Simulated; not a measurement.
# SnScPd2, a composed functional: a self-consistent calculation at fixed positions

Program: an electronic-structure code (development build), plane waves with its own PAW datasets. The cell matches entry 1522424 of the Crystallography Open Database, at 0.978 times its volume per atom.

## Input

Lengths are in Å, energies in eV and positions fractional. Keys for the starting density, mixing and convergence are left out.

```yaml
crystal:
  lattice:
    - [0.0, 3.227769, 3.227769]
    - [3.227769, 0.0, 3.227769]
    - [3.227769, 3.227769, 0.0]
  atoms:
    - { symbol: Sn, position: [0.5, 0.5, 0.5] }
    - { symbol: Sc, position: [0.0, 0.0, 0.0] }
    - { symbol: Pd, position: [0.25, 0.25, 0.25] }
    - { symbol: Pd, position: [0.75, 0.75, 0.75] }
kpoints:
  mp_grid: { grid: [3, 3, 3], shift: [0, 0, 0] }
magnetization:
  spin_polarized: false
scf:
  occupations: { method: gaussian, width: 0.1702 }
hamiltonian:
  pseudopotentials: { kind: paw }
  xc:
    exchange: pbe
    correlation: pbe
    exx: { coeff: 0.296, omega: 0.204 }
basis:
  ecutwfc: 420
```

## Result

The hybrid ran on the mesh above. Its free energy and density were then corrected to a 5×5×5 mesh, by adding the change that a PBE run showed between the two meshes.

- Free energy: -22120.8230 eV per cell, -5530.2058 eV per atom (its zero depends on the PAW datasets)
- Valence electrons: 61
- k-points at the start of the run: 4
- Spin: not polarised

Electrons near each atom are the smooth valence density's integral over a sphere (radii in Å: Sn 1.40, Sc 1.40, Pd 1.40). The spheres may overlap, only waves up to 11 Å⁻¹ are summed, and the values aren't ionic charges.

| Atom | Electrons |
|---|---|
| Sn 1 | 12.42 |
| Sc 2 | 9.56 |
| Pd 3 | 17.51 |
| Pd 4 | 17.51 |

Long-wave Fourier components of the smooth valence density, as its integral over the cell times exp(-iG·r), in electrons:

| h k l | d, Å | Re | Im |
|---|---|---|---|
| 1 1 1 | 3.727 | -2.26 | 0.00 |
| 0 0 1 | 3.727 | -2.26 | 0.00 |
| 0 1 0 | 3.727 | -2.26 | 0.00 |
| 1 0 0 | 3.727 | -2.26 | 0.00 |
| 0 1 1 | 3.228 | -9.46 | 0.00 |
| 1 0 1 | 3.228 | -9.46 | 0.00 |
| 1 1 0 | 3.228 | -9.46 | 0.00 |
| 0 1 -1 | 2.282 | 28.6 | 0.00 |
| 1 0 -1 | 2.282 | 28.6 | 0.00 |
| 1 1 2 | 2.282 | 28.6 | 0.00 |
| 1 2 1 | 2.282 | 28.6 | 0.00 |
| 1 -1 0 | 2.282 | 28.6 | 0.00 |
| 2 1 1 | 2.282 | 28.6 | 0.00 |
| 0 1 2 | 1.946 | -1.16 | 0.00 |

This state isn't known to be the ground state.
